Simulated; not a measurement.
# RbZn4As3Br, PBE: a self-consistent calculation at fixed positions

Program: an electronic-structure code (development build), plane waves with its own PAW datasets. The cell is a crystal's, with a point defect. It was generated, and needn't be a real material.

## Input

Lengths are in Å, energies in eV and positions fractional. Keys for the starting density, mixing and convergence are left out.

```yaml
crystal:
  lattice:
    - [4.231332, -0.005858, -0.097768]
    - [-0.005858, 4.363292, 0.007404]
    - [-0.242698, 0.01838, 10.867251]
  atoms:
    - { symbol: Rb, position: [0.028177, 0.982553, 0.496535] }
    - { symbol: Zn, position: [0.95744, 0.47399, 0.163775] }
    - { symbol: Zn, position: [0.496965, 0.008401, 0.175233] }
    - { symbol: Zn, position: [0.041557, 0.525839, 0.835777] }
    - { symbol: Zn, position: [0.496379, 0.030308, 0.833772] }
    - { symbol: As, position: [0.478169, 0.49922, 0.311359] }
    - { symbol: As, position: [0.557904, 0.502891, 0.724886] }
    - { symbol: As, position: [0.01107, 0.979372, 0.986409] }
    - { symbol: Br, position: [0.462082, 0.553364, 0.073164] }
kpoints:
  mp_grid: { grid: [4, 4, 2], shift: [0.0, 0.5, 0.0] }
magnetization:
  spin_polarized: false
scf:
  occupations: { method: fermi_dirac }
  lower_state_search: "off"
hamiltonian:
  pseudopotentials: { kind: paw }
  xc: pbe
basis:
  ecutwfc: 420
```

## Result

- Free energy: -33892.7980 eV per cell, -3765.8664 eV per atom (its zero depends on the PAW datasets)
- Energy extrapolated to zero smearing: -33892.7416 eV per cell
- Valence electrons: 109
- k-points at the start of the run: 16
- Spin: not polarised

Electrons near each atom are the smooth valence density's integral over a sphere (radii in Å: Rb 1.40, Zn 1.40, As 1.40, Br 1.40). The spheres may overlap, only waves up to 11 Å⁻¹ are summed, and the values aren't ionic charges.

| Atom | Electrons |
|---|---|
| Rb 1 | 7.46 |
| Zn 2 | 11.45 |
| Zn 3 | 11.39 |
| Zn 4 | 11.33 |
| Zn 5 | 11.26 |
| As 6 | 14.05 |
| As 7 | 14.18 |
| As 8 | 14.07 |
| Br 9 | 6.49 |

Long-wave Fourier components of the smooth valence density, as its integral over the cell times exp(-iG·r), in electrons:

| h k l | d, Å | Re | Im |
|---|---|---|---|
| 0 0 1 | 10.859 | 27.2 | -1.22 |
| 0 0 2 | 5.429 | -20.4 | 4.10 |
| 0 1 0 | 4.363 | -10.7 | 1.45 |
| 1 0 0 | 4.228 | -10.5 | -0.56 |
| 0 1 1 | 4.053 | 6.94 | 2.44 |
| 0 1 -1 | 4.044 | 9.60 | -0.47 |
| 1 0 -1 | 4.002 | 10.9 | -3.74 |
| 1 0 1 | 3.881 | 7.46 | 1.86 |
| 0 0 3 | 3.620 | -14.7 | -5.08 |
| 1 0 -2 | 3.412 | 26.5 | -4.32 |
| 0 1 2 | 3.407 | 29.5 | 4.46 |
| 0 1 -2 | 3.396 | 30.9 | 2.67 |
| 1 0 2 | 3.265 | 37.3 | -4.61 |
| 1 -1 0 | 3.040 | 2.49 | -6.27 |

This state isn't known to be the ground state.
